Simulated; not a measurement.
# Br8Ta2, Hartree-Fock: a self-consistent calculation at fixed positions

Program: an electronic-structure code (development build), plane waves with its own PAW datasets. The cell is a known structure type with other elements put in, at an estimated volume. It was generated, and needn't be a real material.

## Input

Lengths are in Å, energies in eV and positions fractional. Keys for the starting density, mixing and convergence are left out.

```yaml
crystal:
  lattice:
    - [0.0, 7.042749, 0.0]
    - [6.184105, -3.521374, 0.0]
    - [-0.570728, 3.521374, -6.338079]
  atoms:
    - { symbol: Br, position: [0.1871, 0.2105, 0.8363] }
    - { symbol: Br, position: [0.8129, 0.7895, 0.1637] }
    - { symbol: Br, position: [0.2871, 0.7597, 0.1855] }
    - { symbol: Br, position: [0.7129, 0.2403, 0.8145] }
    - { symbol: Br, position: [0.2792, 0.7443, 0.6983] }
    - { symbol: Br, position: [0.2332, 0.2557, 0.3017] }
    - { symbol: Br, position: [0.7208, 0.2557, 0.3017] }
    - { symbol: Br, position: [0.7668, 0.7443, 0.6983] }
    - { symbol: Ta, position: [0.27974, 0.0, 0.0] }
    - { symbol: Ta, position: [0.72026, 0.0, 0.0] }
kpoints:
  mp_grid: { grid: [2, 2, 2], shift: [0, 0, 0] }
magnetization:
  spin_polarized: false
scf:
  occupations: { method: fermi_dirac }
hamiltonian:
  pseudopotentials: { kind: paw }
  xc: hf
basis:
  ecutwfc: 420
```

## Result

The hybrid ran on the mesh above. Its free energy and density were then corrected to a 3×3×3 mesh, by adding the change that a PBE run showed between the two meshes.

- Free energy: -41571.1697 eV per cell, -4157.1170 eV per atom (its zero depends on the PAW datasets)
- Valence electrons: 82
- k-points at the start of the run: 6
- Spin: not polarised

Electrons near each atom are the smooth valence density's integral over a sphere (radii in Å: Br 1.40, Ta 1.40). The spheres may overlap, only waves up to 11 Å⁻¹ are summed, and the values aren't ionic charges.

| Atom | Electrons |
|---|---|
| Br 1 | 6.26 |
| Br 2 | 6.26 |
| Br 3 | 6.29 |
| Br 4 | 6.29 |
| Br 5 | 6.28 |
| Br 6 | 6.28 |
| Br 7 | 6.28 |
| Br 8 | 6.28 |
| Ta 9 | 11.06 |
| Ta 10 | 11.06 |

Long-wave Fourier components of the smooth valence density, as its integral over the cell times exp(-iG·r), in electrons:

| h k l | d, Å | Re | Im |
|---|---|---|---|
| 0 0 1 | 6.338 | 24.3 | 0.00 |
| 0 1 0 | 6.159 | 23.7 | 0.00 |
| 1 0 0 | 5.605 | -2.97 | 0.00 |
| 1 -1 1 | 5.605 | -2.97 | 0.00 |
| 1 0 1 | 5.413 | -3.42 | 0.00 |
| 1 -1 0 | 5.413 | -3.42 | 0.00 |
| 0 1 -1 | 4.630 | 21.6 | 0.00 |
| 0 1 1 | 4.231 | 16.9 | 0.00 |
| 1 0 -1 | 3.551 | -1.12 | 0.00 |
| 1 -1 2 | 3.551 | -1.12 | 0.00 |
| 2 -1 1 | 3.521 | -13.6 | 0.00 |
| 1 1 0 | 3.487 | -1.81 | 0.00 |
| 1 -2 1 | 3.487 | -1.81 | 0.00 |
| 1 -1 -1 | 3.406 | -1.65 | 0.00 |

This state isn't known to be the ground state.
